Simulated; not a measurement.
# Bi4Cl4S4, BLYP: a self-consistent calculation at fixed positions

Program: an electronic-structure code (development build), plane waves with its own PAW datasets. The cell matches entry 1535791 of the Crystallography Open Database, at 1.046 times its volume per atom.

## Input

Lengths are in Å, energies in eV and positions fractional. Keys for the starting density, mixing and convergence are left out.

```yaml
crystal:
  lattice:
    - [7.815126, 0.0, 0.0]
    - [0.0, 10.017571, 0.0]
    - [0.0, 0.0, 4.059806]
  atoms:
    - { symbol: Bi, position: [0.14, 0.138, 0.25] }
    - { symbol: Bi, position: [0.86, 0.862, 0.75] }
    - { symbol: Bi, position: [0.64, 0.362, 0.25] }
    - { symbol: Bi, position: [0.36, 0.638, 0.75] }
    - { symbol: Cl, position: [0.5, 0.79, 0.25] }
    - { symbol: Cl, position: [0.5, 0.21, 0.75] }
    - { symbol: Cl, position: [0.0, 0.71, 0.25] }
    - { symbol: Cl, position: [0.0, 0.29, 0.75] }
    - { symbol: S, position: [0.77, 0.04, 0.25] }
    - { symbol: S, position: [0.23, 0.96, 0.75] }
    - { symbol: S, position: [0.27, 0.46, 0.25] }
    - { symbol: S, position: [0.73, 0.54, 0.75] }
kpoints:
  mp_grid: { grid: [3, 2, 5], shift: [0.0, 0.5, 0.0] }
magnetization:
  spin_polarized: false
scf:
  occupations: { method: methfessel_paxton, width: 0.0888 }
  lower_state_search: "off"
hamiltonian:
  pseudopotentials: { kind: paw }
  xc: blyp
basis:
  ecutwfc: 420
```

## Result

- Free energy: -57671.5088 eV per cell, -4805.9591 eV per atom (its zero depends on the PAW datasets)
- Energy extrapolated to zero smearing: -57671.5088 eV per cell
- Valence electrons: 112
- k-points at the start of the run: 6
- Spin: not polarised

Electrons near each atom are the smooth valence density's integral over a sphere (radii in Å: Bi 1.40, Cl 1.28, S 1.32). The spheres may overlap, only waves up to 11 Å⁻¹ are summed, and the values aren't ionic charges.

| Atom | Electrons |
|---|---|
| Bi 1 | 12.56 |
| Bi 2 | 12.56 |
| Bi 3 | 12.56 |
| Bi 4 | 12.56 |
| Cl 5 | 6.22 |
| Cl 6 | 6.22 |
| Cl 7 | 6.22 |
| Cl 8 | 6.22 |
| S 9 | 5.17 |
| S 10 | 5.17 |
| S 11 | 5.17 |
| S 12 | 5.17 |

Long-wave Fourier components of the smooth valence density, as its integral over the cell times exp(-iG·r), in electrons:

| h k l | d, Å | Re | Im |
|---|---|---|---|
| 1 1 0 | 6.162 | 16.9 | 0.00 |
| 1 -1 0 | 6.162 | 16.9 | 0.00 |
| 0 2 0 | 5.009 | -10.7 | 0.00 |
| 1 2 0 | 4.217 | -23.6 | 0.00 |
| 1 -2 0 | 4.217 | 23.6 | 0.00 |
| 2 0 0 | 3.908 | -3.02 | 0.00 |
| 0 1 1 | 3.763 | -14.8 | 0.00 |
| 0 1 -1 | 3.763 | 14.8 | 0.00 |
| 2 1 0 | 3.640 | -27.1 | 0.00 |
| 2 -1 0 | 3.640 | 27.1 | 0.00 |
| 1 1 1 | 3.390 | -5.28 | 0.00 |
| 1 1 -1 | 3.390 | 5.28 | 0.00 |
| 1 -1 1 | 3.390 | -5.28 | 0.00 |
| 1 -1 -1 | 3.390 | 5.28 | 0.00 |

This state isn't known to be the ground state.
